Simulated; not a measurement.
# Ba2Ti2O6, PBE +U: a self-consistent calculation at fixed positions

Program: an electronic-structure code (development build), plane waves with its own PAW datasets. The cell matches entry 9014743 of the Crystallography Open Database, at 1.012 times its volume per atom.

## Input

Lengths are in Å, energies in eV and positions fractional. Keys for the starting density, mixing and convergence are left out.

```yaml
crystal:
  lattice:
    - [4.01896245, 0.0, 0.0]
    - [0.02258634, 8.03788474, 0.0]
    - [0.01129317, 0.01126305, 4.01893233]
  atoms:
    - { symbol: Ba, position: [0.0, 0.0, 0.0] }
    - { symbol: Ba, position: [0.0, 0.5, 0.0] }
    - { symbol: Ti, position: [0.4872, 0.2436, 0.4872] }
    - { symbol: Ti, position: [0.4872, 0.7436, 0.4872] }
    - { symbol: O, position: [0.5109, 0.25545, 0.0193] }
    - { symbol: O, position: [0.5109, 0.75545, 0.0193] }
    - { symbol: O, position: [0.0193, 0.25545, 0.5109] }
    - { symbol: O, position: [0.0193, 0.75545, 0.5109] }
    - { symbol: O, position: [0.5109, 0.00965, 0.5109] }
    - { symbol: O, position: [0.5109, 0.50965, 0.5109] }
kpoints:
  mp_grid: { grid: [5, 3, 5], shift: [0.5, 0.5, 0.5] }
magnetization:
  spin_polarized: false
scf:
  occupations: { method: gaussian, width: 0.0711 }
hamiltonian:
  pseudopotentials: { kind: paw }
  xc: pbe
  hubbard:
    projectors: all-electron-ortho-atomic
    sites: [{ species: Ti, l: d, u_eff: 1.41 }]
basis:
  ecutwfc: 420
```

## Result

- Free energy: -20316.7075 eV per cell, -2031.6707 eV per atom (its zero depends on the PAW datasets)
- Energy extrapolated to zero smearing: -20316.7075 eV per cell
- Valence electrons: 80
- k-points at the start of the run: 24
- Spin: not polarised

Electrons near each atom are the smooth valence density's integral over a sphere (radii in Å: Ba 1.40, Ti 1.40, O 0.95). The spheres may overlap, only waves up to 11 Å⁻¹ are summed, and the values aren't ionic charges.

| Atom | Electrons |
|---|---|
| Ba 1 | 7.45 |
| Ba 2 | 7.45 |
| Ti 3 | 11.84 |
| Ti 4 | 11.84 |
| O 5 | 5.72 |
| O 6 | 5.72 |
| O 7 | 5.72 |
| O 8 | 5.72 |
| O 9 | 5.72 |
| O 10 | 5.72 |

Eigenvalues of the Hubbard occupation matrices (for one spin):

- Ti 3 3d: 0.20 0.20 0.20 0.29 0.29
- Ti 4 3d: 0.20 0.20 0.20 0.29 0.29

Long-wave Fourier components of the smooth valence density, as its integral over the cell times exp(-iG·r), in electrons:

| h k l | d, Å | Re | Im |
|---|---|---|---|
| 1 0 0 | 4.019 | -17.0 | -1.27 |
| 0 0 1 | 4.019 | -17.0 | -1.27 |
| 0 2 0 | 4.019 | -17.0 | -1.27 |
| 1 0 1 | 2.846 | 11.2 | 4.40 |
| 1 2 0 | 2.846 | 11.2 | 4.40 |
| 0 2 1 | 2.846 | 11.2 | 4.40 |
| 1 0 -1 | 2.838 | 11.1 | 0.00 |
| 0 2 -1 | 2.838 | 11.1 | 0.00 |
| 1 -2 0 | 2.838 | 11.1 | 0.00 |
| 1 2 1 | 2.327 | 13.9 | -8.48 |
| 1 2 -1 | 2.318 | 14.1 | -2.84 |
| 1 -2 -1 | 2.318 | 14.1 | 2.84 |
| 1 -2 1 | 2.318 | 14.1 | -2.84 |
| 2 0 0 | 2.010 | 29.4 | -1.66 |

This state isn't known to be the ground state.
